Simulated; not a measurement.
# P2Fe2Ge6Ni2Cr4O8, r2SCAN: a self-consistent calculation at fixed positions

Program: an electronic-structure code (development build), plane waves with its own PAW datasets. The cell is a stack of two films. It was generated, and needn't be a real material.

## Input

Lengths are in Å, energies in eV and positions fractional. Keys for the starting density, mixing and convergence are left out.

```yaml
crystal:
  lattice:
    - [5.919746, 0.014723, 0.008933]
    - [-2.972623, -5.142281, 0.005289]
    - [0.017829, -0.022483, 11.85384]
  atoms:
    - { symbol: P, position: [0.74352, 0.439163, 0.360094] }
    - { symbol: Fe, position: [0.406108, 0.742827, 0.268823] }
    - { symbol: Fe, position: [0.048276, 0.071425, 0.26756] }
    - { symbol: Ge, position: [0.381154, 0.395759, 0.388269] }
    - { symbol: Ge, position: [0.103, 0.760116, 0.385045] }
    - { symbol: Ge, position: [0.785076, 0.093355, 0.377363] }
    - { symbol: P, position: [0.740973, 0.410667, 0.172033] }
    - { symbol: Ge, position: [0.083709, 0.403211, 0.14283] }
    - { symbol: Ge, position: [0.407899, 0.091628, 0.113455] }
    - { symbol: Ge, position: [0.772613, 0.760848, 0.124579] }
    - { symbol: Ni, position: [0.180617, 0.878748, 0.791658] }
    - { symbol: Ni, position: [0.527877, 0.564894, 0.897745] }
    - { symbol: Cr, position: [0.687296, 0.909947, 0.62968] }
    - { symbol: Cr, position: [0.725023, 0.397845, 0.627482] }
    - { symbol: Cr, position: [0.874178, 0.247392, 0.853385] }
    - { symbol: Cr, position: [0.180885, 0.360619, 0.624192] }
    - { symbol: O, position: [0.720264, 0.931134, 0.957848] }
    - { symbol: O, position: [0.023854, 0.067767, 0.736363] }
    - { symbol: O, position: [0.505207, 0.532554, 0.71068] }
    - { symbol: O, position: [0.540363, 0.076585, 0.737099] }
    - { symbol: O, position: [0.714042, 0.395676, 0.950463] }
    - { symbol: O, position: [0.016422, 0.497281, 0.730287] }
    - { symbol: O, position: [0.173714, 0.355378, 0.956853] }
    - { symbol: O, position: [0.895118, 0.245496, 0.530893] }
kpoints:
  mp_grid: { grid: [4, 4, 2], shift: [0.0, 0.0, 0.5] }
magnetization:
  spin_polarized: false
scf:
  occupations: { method: fermi_dirac }
  lower_state_search: "off"
hamiltonian:
  pseudopotentials: { kind: paw }
  xc: r2scan
basis:
  ecutwfc: 500
```

## Result

- Free energy: -66056.5292 eV per cell, -2752.3554 eV per atom (its zero depends on the PAW datasets)
- Energy extrapolated to zero smearing: -66056.0798 eV per cell
- Valence electrons: 266
- k-points at the start of the run: 16
- Spin: not polarised

Electrons near each atom are the smooth valence density's integral over a sphere (radii in Å: P 1.39, Fe 1.40, Ge 1.40, Ni 1.38, Cr 1.40, O 0.95). The spheres may overlap, only waves up to 11 Å⁻¹ are summed, and the values aren't ionic charges.

| Atom | Electrons |
|---|---|
| P 1 | 5.53 |
| Fe 2 | 15.74 |
| Fe 3 | 16.19 |
| Ge 4 | 13.29 |
| Ge 5 | 13.31 |
| Ge 6 | 13.52 |
| P 7 | 5.63 |
| Ge 8 | 13.14 |
| Ge 9 | 12.98 |
| Ge 10 | 13.04 |
| Ni 11 | 17.50 |
| Ni 12 | 17.59 |
| Cr 13 | 13.21 |
| Cr 14 | 13.49 |
| Cr 15 | 13.65 |
| Cr 16 | 13.90 |
| O 17 | 5.52 |
| O 18 | 5.65 |
| O 19 | 5.63 |
| O 20 | 5.63 |
| O 21 | 5.56 |
| O 22 | 5.73 |
| O 23 | 5.55 |
| O 24 | 5.79 |

Long-wave Fourier components of the smooth valence density, as its integral over the cell times exp(-iG·r), in electrons:

| h k l | d, Å | Re | Im |
|---|---|---|---|
| 0 0 1 | 11.854 | 0.33 | 1.78 |
| 0 0 2 | 5.927 | -44.1 | 7.56 |
| 1 -1 0 | 5.140 | 8.80 | 29.4 |
| 0 1 0 | 5.135 | -5.32 | -17.3 |
| 1 0 0 | 5.118 | 9.30 | 8.16 |
| 0 1 1 | 4.718 | 6.53 | -4.03 |
| 1 -1 1 | 4.717 | 13.5 | -15.3 |
| 1 -1 -1 | 4.714 | 3.34 | -0.44 |
| 1 0 1 | 4.706 | -24.8 | -1.44 |
| 0 1 -1 | 4.705 | -14.7 | 19.3 |
| 1 0 -1 | 4.691 | 3.73 | 4.80 |
| 0 0 3 | 3.951 | 15.9 | 0.21 |
| 0 1 2 | 3.888 | -32.2 | -14.1 |
| 1 -1 2 | 3.884 | 7.02 | 6.11 |

This state isn't known to be the ground state.
